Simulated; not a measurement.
# K2SiF6, a composed functional: a self-consistent calculation at fixed positions

Program: an electronic-structure code (development build), plane waves with its own PAW datasets. The cell is a known structure type with other elements put in, then strained and with its atoms displaced. It was generated, and needn't be a real material.

## Input

Lengths are in Å, energies in eV and positions fractional. Keys for the starting density, mixing and convergence are left out.

```yaml
crystal:
  lattice:
    - [2.769142, 4.757227, 0.013385]
    - [-2.767167, 4.756087, 0.028316]
    - [-0.012354, 0.019921, 4.567222]
  atoms:
    - { symbol: K, position: [0.319391, 0.329435, 0.683708] }
    - { symbol: K, position: [0.672929, 0.666503, 0.292844] }
    - { symbol: Si, position: [0.992266, 0.991144, 0.964531] }
    - { symbol: F, position: [0.148026, 0.695098, 0.211675] }
    - { symbol: F, position: [0.164513, 0.153339, 0.21878] }
    - { symbol: F, position: [0.689781, 0.156342, 0.204785] }
    - { symbol: F, position: [0.838488, 0.287614, 0.804326] }
    - { symbol: F, position: [0.298517, 0.855007, 0.790431] }
    - { symbol: F, position: [0.836921, 0.848379, 0.78985] }
kpoints:
  mp_grid: { grid: [2, 2, 3], shift: [0, 0, 0] }
magnetization:
  spin_polarized: false
scf:
  occupations: { method: fermi_dirac, width: 0.0608 }
hamiltonian:
  pseudopotentials: { kind: paw }
  xc:
    exchange: hjs_pbesol
    correlation: pbesol
    exx: { coeff: 0.187, omega: 0.227 }
basis:
  ecutwfc: 420
```

## Result

The hybrid ran on the mesh above. Its free energy and density were then corrected to a 4×4×4 mesh, by adding the change that a PBEsol run showed between the two meshes.

- Free energy: -8491.8815 eV per cell, -943.5424 eV per atom (its zero depends on the PAW datasets)
- Valence electrons: 64
- k-points at the start of the run: 8
- Spin: not polarised

Electrons near each atom are the smooth valence density's integral over a sphere (radii in Å: K 1.40, Si 1.40, F 0.96). The spheres may overlap, only waves up to 11 Å⁻¹ are summed, and the values aren't ionic charges.

| Atom | Electrons |
|---|---|
| K 1 | 7.83 |
| K 2 | 7.83 |
| Si 3 | 7.35 |
| F 4 | 6.77 |
| F 5 | 6.73 |
| F 6 | 6.77 |
| F 7 | 6.86 |
| F 8 | 6.82 |
| F 9 | 6.84 |

Long-wave Fourier components of the smooth valence density, as its integral over the cell times exp(-iG·r), in electrons:

| h k l | d, Å | Re | Im |
|---|---|---|---|
| 1 0 0 | 4.786 | 5.57 | 0.00 |
| 0 1 0 | 4.784 | 6.64 | -0.58 |
| 1 1 0 | 4.756 | 4.51 | 0.78 |
| 0 0 1 | 4.567 | 7.28 | -0.34 |
| 0 1 1 | 3.318 | 6.45 | 1.63 |
| 1 1 1 | 3.309 | 4.76 | 0.77 |
| 1 0 -1 | 3.304 | 3.78 | 1.20 |
| 1 0 1 | 3.304 | 5.68 | 2.14 |
| 0 1 -1 | 3.289 | 3.82 | -1.25 |
| 1 1 -1 | 3.280 | 7.01 | -1.20 |
| 1 -1 0 | 2.768 | 0.33 | -0.48 |
| 2 1 0 | 2.752 | -0.42 | 1.89 |
| 1 2 0 | 2.751 | 0.43 | -1.10 |
| 2 0 0 | 2.393 | -19.7 | -0.95 |

This state isn't known to be the ground state.
